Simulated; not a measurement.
# NaS2Cr, PBE0: a self-consistent calculation at fixed positions

Program: an electronic-structure code (development build), plane waves with its own PAW datasets. The cell is strained, with displaced atoms. It was generated, and needn't be a real material.

## Input

Lengths are in Å, energies in eV and positions fractional. Keys for the starting density, mixing and convergence are left out.

```yaml
crystal:
  lattice:
    - [3.404836, -0.055528, 0.030199]
    - [-1.750507, 3.038607, 0.034352]
    - [-1.662932, 1.136351, 6.514506]
  atoms:
    - { symbol: Na, position: [0.492501, 0.474067, 0.5029] }
    - { symbol: S, position: [0.253988, 0.743731, 0.792178] }
    - { symbol: S, position: [0.705225, 0.256718, 0.212819] }
    - { symbol: Cr, position: [0.02134, 0.029048, 0.000783], spin: 3.0 }
kpoints:
  mp_grid: { grid: [4, 4, 2], shift: [0, 0, 0] }
magnetization:
  spin_polarized: true
scf:
  occupations: { method: fermi_dirac, width: 0.0503 }
hamiltonian:
  pseudopotentials: { kind: paw }
  xc: pbe0
basis:
  ecutwfc: 420
```

## Result

The hybrid ran on the mesh above. Its free energy and density were then corrected to a 6×6×3 mesh, by adding the change that a PBE run showed between the two meshes.

- Free energy: -6673.6786 eV per cell, -1668.4197 eV per atom (its zero depends on the PAW datasets)
- Valence electrons: 35
- k-points at the start of the run: 20
- Spin: collinear
- Total spin moment of the cell: about 3.0 μB

Electrons near each atom are the smooth valence density's integral over a sphere (radii in Å: Na 1.40, S 1.32, Cr 1.40). The spheres may overlap, only waves up to 11 Å⁻¹ are summed, and the values aren't ionic charges. The spin moments are the program's own, from other spheres that don't overlap.

| Atom | Electrons | Spin moment, μB |
|---|---|---|
| Na 1 | 8.41 | 0.00 |
| S 2 | 5.52 | -0.06 |
| S 3 | 5.52 | -0.06 |
| Cr 4 | 13.39 | 2.75 |

Long-wave Fourier components of the smooth valence density, as the integral over the cell of the density times exp(-iG·r), in electrons:

| h k l | d, Å | Re | Im |
|---|---|---|---|
| 0 0 1 | 6.510 | 6.90 | 0.05 |
| 0 0 2 | 3.255 | 11.3 | -0.18 |
| 1 -1 -1 | 2.970 | 2.36 | 1.11 |
| 0 1 0 | 2.959 | 2.34 | -2.75 |
| 1 0 0 | 2.903 | 1.68 | -1.62 |
| 0 1 1 | 2.902 | 10.5 | -0.68 |
| 1 -1 0 | 2.871 | 10.7 | -0.96 |
| 1 0 -1 | 2.775 | 10.6 | -1.41 |
| 1 -1 -2 | 2.559 | 18.1 | 0.57 |
| 1 0 1 | 2.543 | 17.8 | -0.59 |
| 0 1 -1 | 2.524 | 17.7 | -0.30 |
| 0 1 2 | 2.422 | 0.35 | -2.26 |
| 1 -1 1 | 2.381 | 0.55 | 0.98 |
| 1 0 -2 | 2.305 | 0.75 | -1.62 |

This state isn't known to be the ground state. The atoms' spin moments are those before the correction to the finer mesh. A hybrid can settle in a wrong state on a partly filled d or f shell, so these values are doubtful.
